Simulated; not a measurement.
# N2Tl4Se3, a composed functional: a self-consistent calculation at fixed positions

Program: an electronic-structure code (development build), plane waves with its own PAW datasets. The cell is a known structure type with other elements put in, at an estimated volume. It was generated, and needn't be a real material.

## Input

Lengths are in Å, energies in eV and positions fractional. Keys for the starting density, mixing and convergence are left out.

```yaml
crystal:
  lattice:
    - [0.0, 4.051234, 0.0]
    - [6.818306, -2.025617, 0.0]
    - [0.166645, 2.025617, -8.072185]
  atoms:
    - { symbol: "N", position: [0.2874, 0.9347, 0.3599] }
    - { symbol: "N", position: [0.7126, 0.0653, 0.6401] }
    - { symbol: Tl, position: [0.2943, 0.73032, 0.14172] }
    - { symbol: Tl, position: [0.7057, 0.26968, 0.85828] }
    - { symbol: Se, position: [0.389, 0.5587, 0.7807] }
    - { symbol: Se, position: [0.611, 0.4413, 0.2193] }
    - { symbol: Se, position: [0.0, 0.0, 0.0] }
    - { symbol: Tl, position: [0.10692, 0.86064, 0.6468] }
    - { symbol: Tl, position: [0.89308, 0.13936, 0.3532] }
kpoints:
  mp_grid: { grid: [5, 3, 3], shift: [0.0, 0.0, 0.5] }
magnetization:
  spin_polarized: false
scf:
  occupations: { method: cold, width: 0.0756 }
  lower_state_search: "off"
hamiltonian:
  pseudopotentials: { kind: paw }
  xc: { exchange: { rpw86: 0.65, rpbe: 0.35 }, correlation: lyp }
basis:
  ecutwfc: 420
```

## Result

- Free energy: -63202.4771 eV per cell, -7022.4975 eV per atom (its zero depends on the PAW datasets)
- Energy extrapolated to zero smearing: -63202.4786 eV per cell
- Valence electrons: 110
- k-points at the start of the run: 23
- Spin: not polarised

Electrons near each atom are the smooth valence density's integral over a sphere (radii in Å: N 1.02, Tl 1.40, Se 1.40). The spheres may overlap, only waves up to 11 Å⁻¹ are summed, and the values aren't ionic charges.

| Atom | Electrons |
|---|---|
| N 1 | 4.56 |
| N 2 | 4.56 |
| Tl 3 | 11.20 |
| Tl 4 | 11.20 |
| Se 5 | 14.87 |
| Se 6 | 14.87 |
| Se 7 | 14.95 |
| Tl 8 | 11.17 |
| Tl 9 | 11.17 |

Long-wave Fourier components of the smooth valence density, as its integral over the cell times exp(-iG·r), in electrons:

| h k l | d, Å | Re | Im |
|---|---|---|---|
| 0 0 1 | 8.072 | 15.3 | 0.00 |
| 0 1 0 | 6.817 | 7.46 | 0.00 |
| 0 1 1 | 5.262 | -9.63 | 0.00 |
| 0 1 -1 | 5.156 | -1.84 | 0.00 |
| 0 0 2 | 4.036 | -20.8 | 0.00 |
| 1 0 1 | 3.781 | 4.44 | 0.00 |
| 1 -1 0 | 3.781 | 4.44 | 0.00 |
| 1 0 0 | 3.771 | 0.10 | 0.00 |
| 1 -1 1 | 3.771 | 0.10 | 0.00 |
| 0 1 2 | 3.505 | 49.8 | 0.00 |
| 0 1 -2 | 3.442 | 8.03 | 0.00 |
| 0 2 0 | 3.408 | 16.4 | 0.00 |
| 0 2 1 | 3.163 | 8.77 | 0.00 |
| 1 0 2 | 3.158 | 15.2 | 0.00 |

This state isn't known to be the ground state.
